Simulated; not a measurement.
# Br3, r2SCAN: a self-consistent calculation at fixed positions

Program: an electronic-structure code (development build), plane waves with its own PAW datasets. The cell is a crystal's, with a point defect. It was generated, and needn't be a real material.

## Input

Lengths are in Å, energies in eV and positions fractional. Keys for the starting density, mixing and convergence are left out.

```yaml
crystal:
  lattice:
    - [3.291888, 2.282943, -0.025057]
    - [3.275697, -2.259497, 0.010328]
    - [0.019056, 0.066292, -8.657793]
  atoms:
    - { symbol: Br, position: [0.181748, 0.822553, 0.908143] }
    - { symbol: Br, position: [0.323157, 0.679827, 0.390526] }
    - { symbol: Br, position: [0.861807, 0.146585, 0.075287] }
kpoints:
  mp_grid: { grid: [5, 5, 2], shift: [0.0, 0.5, 0.0] }
magnetization:
  spin_polarized: false
scf:
  occupations: { method: fermi_dirac, width: 0.0203 }
  lower_state_search: "off"
hamiltonian:
  pseudopotentials: { kind: paw }
  xc: r2scan
basis:
  ecutwfc: 500
```

## Result

- Free energy: -8376.6348 eV per cell, -2792.2116 eV per atom (its zero depends on the PAW datasets)
- Energy extrapolated to zero smearing: -8376.6313 eV per cell
- Valence electrons: 21
- k-points at the start of the run: 26
- Spin: not polarised

Electrons near each atom are the smooth valence density's integral over a sphere (radii in Å: Br 1.40). The spheres may overlap, only waves up to 11 Å⁻¹ are summed, and the values aren't ionic charges.

| Atom | Electrons |
|---|---|
| Br 1 | 6.31 |
| Br 2 | 5.80 |
| Br 3 | 6.28 |

Long-wave Fourier components of the smooth valence density, as its integral over the cell times exp(-iG·r), in electrons:

| h k l | d, Å | Re | Im |
|---|---|---|---|
| 0 0 1 | 8.657 | 5.81 | -3.48 |
| 0 0 2 | 4.329 | 5.37 | 4.93 |
| 1 0 0 | 3.748 | 2.39 | -4.11 |
| 0 1 0 | 3.723 | 2.37 | 3.94 |
| 1 0 1 | 3.459 | 5.27 | 2.95 |
| 0 1 -1 | 3.433 | 5.12 | -3.16 |
| 1 0 -1 | 3.421 | 3.45 | 1.31 |
| 0 1 1 | 3.408 | 3.32 | -1.39 |
| 1 1 0 | 3.284 | 9.53 | -0.31 |
| 1 1 1 | 3.075 | 2.56 | -1.77 |
| 1 1 -1 | 3.066 | 2.66 | 1.45 |
| 0 0 3 | 2.886 | 1.25 | -2.14 |
| 1 0 2 | 2.855 | 6.93 | -1.67 |
| 0 1 -2 | 2.837 | 6.87 | 1.43 |

This state isn't known to be the ground state.
